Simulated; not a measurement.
# Lu4In4Rh4C, a composed functional: a self-consistent calculation at fixed positions

Program: an electronic-structure code (development build), plane waves with its own PAW datasets. The cell is a crystal's, with a point defect. It was generated, and needn't be a real material.

## Input

Lengths are in Å, energies in eV and positions fractional. Keys for the starting density, mixing and convergence are left out.

```yaml
crystal:
  lattice:
    - [7.317585, -0.019064, 0.119541]
    - [-0.011409, 4.300475, 0.069079]
    - [0.146885, 0.14183, 8.7389]
  atoms:
    - { symbol: Lu, position: [0.046, 0.2453, 0.822939] }
    - { symbol: Lu, position: [0.466372, 0.716209, 0.321865] }
    - { symbol: Lu, position: [0.541285, 0.24322, 0.675067] }
    - { symbol: Lu, position: [0.960357, 0.737574, 0.186251] }
    - { symbol: In, position: [0.140448, 0.239722, 0.445922] }
    - { symbol: In, position: [0.355288, 0.767296, 0.941106] }
    - { symbol: In, position: [0.637651, 0.251947, 0.058884] }
    - { symbol: In, position: [0.862995, 0.75294, 0.561287] }
    - { symbol: Rh, position: [0.744017, 0.257528, 0.350565] }
    - { symbol: Rh, position: [0.747812, 0.747546, 0.868162] }
    - { symbol: Rh, position: [0.250494, 0.266282, 0.125936] }
    - { symbol: Rh, position: [0.238581, 0.760741, 0.642453] }
    - { symbol: C, position: [0.971644, 0.123202, 0.571292] }
kpoints:
  mp_grid: { grid: [3, 4, 2], shift: [0.0, 0.5, 0.5] }
magnetization:
  spin_polarized: false
scf:
  occupations: { method: fermi_dirac, width: 0.1327 }
  lower_state_search: "off"
hamiltonian:
  pseudopotentials: { kind: paw }
  xc: { exchange: r2scan, correlation: pbesol }
basis:
  ecutwfc: 500
```

## Result

- Free energy: -107450.6931 eV per cell, -8265.4379 eV per atom (its zero depends on the PAW datasets)
- Energy extrapolated to zero smearing: -107450.5220 eV per cell
- Valence electrons: 224
- k-points at the start of the run: 12
- Spin: not polarised

Electrons near each atom are the smooth valence density's integral over a sphere (radii in Å: Lu 1.40, In 1.40, Rh 1.40, C 1.06). The spheres may overlap, only waves up to 11 Å⁻¹ are summed, and the values aren't ionic charges.

| Atom | Electrons |
|---|---|
| Lu 1 | 22.84 |
| Lu 2 | 22.72 |
| Lu 3 | 22.69 |
| Lu 4 | 22.73 |
| In 5 | 12.27 |
| In 6 | 11.54 |
| In 7 | 11.54 |
| In 8 | 12.05 |
| Rh 9 | 16.27 |
| Rh 10 | 16.24 |
| Rh 11 | 16.25 |
| Rh 12 | 16.28 |
| C 13 | 4.43 |

Long-wave Fourier components of the smooth valence density, as its integral over the cell times exp(-iG·r), in electrons:

| h k l | d, Å | Re | Im |
|---|---|---|---|
| 0 0 1 | 8.732 | -2.16 | 1.39 |
| 1 0 0 | 7.314 | 3.76 | 0.38 |
| 1 0 1 | 5.701 | 10.5 | 1.24 |
| 1 0 -1 | 5.518 | 3.74 | -4.54 |
| 0 0 2 | 4.366 | -28.6 | -2.47 |
| 0 1 0 | 4.299 | -1.83 | -2.79 |
| 0 1 1 | 3.907 | 16.6 | 10.3 |
| 0 1 -1 | 3.808 | -20.4 | -8.75 |
| 1 0 2 | 3.805 | -15.6 | -5.42 |
| 1 -1 0 | 3.716 | 5.19 | -0.57 |
| 1 1 0 | 3.696 | 3.51 | -0.75 |
| 1 0 -2 | 3.695 | 16.0 | -0.18 |
| 2 0 0 | 3.657 | 12.6 | -4.98 |
| 1 1 1 | 3.460 | -16.4 | -2.11 |

This state isn't known to be the ground state.
